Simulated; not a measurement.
# Ge6C6Rh4, a composed functional: a self-consistent calculation at fixed positions

Program: an electronic-structure code (development build), plane waves with its own PAW datasets. The cell is a known structure type with other elements put in, at an estimated volume. It was generated, and needn't be a real material.

## Input

Lengths are in Å, energies in eV and positions fractional. Keys for the starting density, mixing and convergence are left out.

```yaml
crystal:
  lattice:
    - [3.71446525, 0.0, 0.0]
    - [1.85723263, -4.43776275, 0.0]
    - [0.0, 0.0, -12.18327186]
  atoms:
    - { symbol: Ge, position: [0.848, 0.304, 0.75] }
    - { symbol: Ge, position: [0.152, 0.696, 0.25] }
    - { symbol: C, position: [0.41515, 0.1697, 0.88946] }
    - { symbol: C, position: [0.58485, 0.8303, 0.38946] }
    - { symbol: C, position: [0.58485, 0.8303, 0.11054] }
    - { symbol: C, position: [0.41515, 0.1697, 0.61054] }
    - { symbol: Rh, position: [0.70089, 0.59822, 0.898] }
    - { symbol: Rh, position: [0.29911, 0.40178, 0.398] }
    - { symbol: Rh, position: [0.29911, 0.40178, 0.102] }
    - { symbol: Rh, position: [0.70089, 0.59822, 0.602] }
    - { symbol: Ge, position: [0.122, 0.756, 0.96474] }
    - { symbol: Ge, position: [0.878, 0.244, 0.46474] }
    - { symbol: Ge, position: [0.878, 0.244, 0.03526] }
    - { symbol: Ge, position: [0.122, 0.756, 0.53526] }
    - { symbol: C, position: [0.14125, 0.7175, 0.75] }
    - { symbol: C, position: [0.85875, 0.2825, 0.25] }
kpoints:
  mp_grid: { grid: [5, 4, 2], shift: [0.5, 0.5, 0.0] }
magnetization:
  spin_polarized: false
scf:
  occupations: { method: gaussian, width: 0.1343 }
  lower_state_search: "off"
hamiltonian:
  pseudopotentials: { kind: paw }
  xc: { exchange: { slater: 0.63, b88: 0.37 }, correlation: lda }
basis:
  ecutwfc: 420
```

## Result

- Free energy: -52424.5755 eV per cell, -3276.5360 eV per atom (its zero depends on the PAW datasets)
- Energy extrapolated to zero smearing: -52424.5330 eV per cell
- Valence electrons: 176
- k-points at the start of the run: 20
- Spin: not polarised

Electrons near each atom are the smooth valence density's integral over a sphere (radii in Å: Ge 1.40, C 1.06, Rh 1.40). The spheres may overlap, only waves up to 11 Å⁻¹ are summed, and the values aren't ionic charges.

| Atom | Electrons |
|---|---|
| Ge 1 | 13.29 |
| Ge 2 | 13.29 |
| C 3 | 3.24 |
| C 4 | 3.24 |
| C 5 | 3.24 |
| C 6 | 3.24 |
| Rh 7 | 17.07 |
| Rh 8 | 17.07 |
| Rh 9 | 17.07 |
| Rh 10 | 17.07 |
| Ge 11 | 14.06 |
| Ge 12 | 14.06 |
| Ge 13 | 14.06 |
| Ge 14 | 14.06 |
| C 15 | 3.21 |
| C 16 | 3.21 |

Long-wave Fourier components of the smooth valence density, as its integral over the cell times exp(-iG·r), in electrons:

| h k l | d, Å | Re | Im |
|---|---|---|---|
| 0 0 2 | 6.092 | 32.9 | 0.00 |
| 0 1 0 | 4.438 | -45.5 | 0.00 |
| 0 1 1 | 4.170 | -6.17 | 0.00 |
| 0 1 -1 | 4.170 | 6.17 | 0.00 |
| 0 1 2 | 3.587 | -0.97 | 0.00 |
| 0 1 -2 | 3.587 | -0.97 | 0.00 |
| 1 1 0 | 3.426 | 21.8 | 0.00 |
| 1 0 0 | 3.426 | 21.8 | 0.00 |
| 1 1 1 | 3.299 | 29.6 | 0.00 |
| 1 1 -1 | 3.299 | -29.6 | 0.00 |
| 1 0 1 | 3.299 | -29.6 | 0.00 |
| 1 0 -1 | 3.299 | 29.6 | 0.00 |
| 0 0 4 | 3.046 | 3.94 | 0.00 |
| 0 1 3 | 2.996 | -54.0 | 0.00 |

This state isn't known to be the ground state.
